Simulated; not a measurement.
# C4K2Cu2, a composed functional: a self-consistent calculation at fixed positions

Program: an electronic-structure code (development build), plane waves with its own PAW datasets. The cell is disordered. It was generated, and needn't be a real material.

## Input

Lengths are in Å, energies in eV and positions fractional. Keys for the starting density, mixing and convergence are left out.

```yaml
crystal:
  lattice:
    - [5.316889, -0.558277, 0.517899]
    - [1.049308, 6.724017, -1.228727]
    - [0.708151, 0.132003, 5.481677]
  atoms:
    - { symbol: C, position: [0.14529, 0.190055, 0.957649] }
    - { symbol: C, position: [0.887236, 0.635305, 0.396248] }
    - { symbol: C, position: [0.245568, 0.399022, 0.250813] }
    - { symbol: C, position: [0.927506, 0.921749, 0.017392] }
    - { symbol: K, position: [0.282523, 0.570962, 0.771433] }
    - { symbol: K, position: [0.29849, 0.965161, 0.336343] }
    - { symbol: Cu, position: [0.642688, 0.029528, 0.763075] }
    - { symbol: Cu, position: [0.723865, 0.39433, 0.054532] }
kpoints:
  mp_grid: { grid: [4, 3, 4], shift: [0.5, 0.5, 0.5] }
magnetization:
  spin_polarized: false
scf:
  occupations: { method: fermi_dirac }
  lower_state_search: "off"
hamiltonian:
  pseudopotentials: { kind: paw }
  xc:
    exchange: { pbe: { weight: 1.0, kappa: 0.696, mu: 0.2142 } }
    correlation: { pbe: { weight: 1.0, beta: 0.0693 } }
basis:
  ecutwfc: 420
```

## Result

- Free energy: -17291.5445 eV per cell, -2161.4431 eV per atom (its zero depends on the PAW datasets)
- Energy extrapolated to zero smearing: -17291.4514 eV per cell
- Valence electrons: 72
- k-points at the start of the run: 24
- Spin: not polarised

Electrons near each atom are the smooth valence density's integral over a sphere (radii in Å: C 1.06, K 1.40, Cu 1.40). The spheres may overlap, only waves up to 11 Å⁻¹ are summed, and the values aren't ionic charges.

| Atom | Electrons |
|---|---|
| C 1 | 3.06 |
| C 2 | 2.96 |
| C 3 | 3.04 |
| C 4 | 3.03 |
| K 5 | 7.82 |
| K 6 | 7.82 |
| Cu 7 | 17.97 |
| Cu 8 | 17.95 |

Long-wave Fourier components of the smooth valence density, as its integral over the cell times exp(-iG·r), in electrons:

| h k l | d, Å | Re | Im |
|---|---|---|---|
| 0 1 0 | 6.840 | 3.26 | -10.4 |
| 0 0 1 | 5.337 | 18.9 | 7.43 |
| 1 0 0 | 5.229 | -9.33 | 14.3 |
| 0 1 -1 | 4.537 | -8.13 | -26.5 |
| 1 1 0 | 4.287 | 3.09 | 4.85 |
| 1 0 1 | 4.246 | -7.33 | 5.92 |
| 1 -1 0 | 4.032 | -17.2 | -2.84 |
| 0 1 1 | 3.941 | -10.7 | -0.01 |
| 1 -1 1 | 3.714 | -26.2 | -15.4 |
| 1 1 1 | 3.510 | -10.3 | -10.1 |
| 0 2 0 | 3.420 | 26.5 | 7.62 |
| 1 0 -1 | 3.373 | 6.54 | 24.4 |
| 1 1 -1 | 3.197 | 35.0 | -0.56 |
| 0 2 -1 | 3.089 | -15.0 | 2.84 |

This state isn't known to be the ground state.
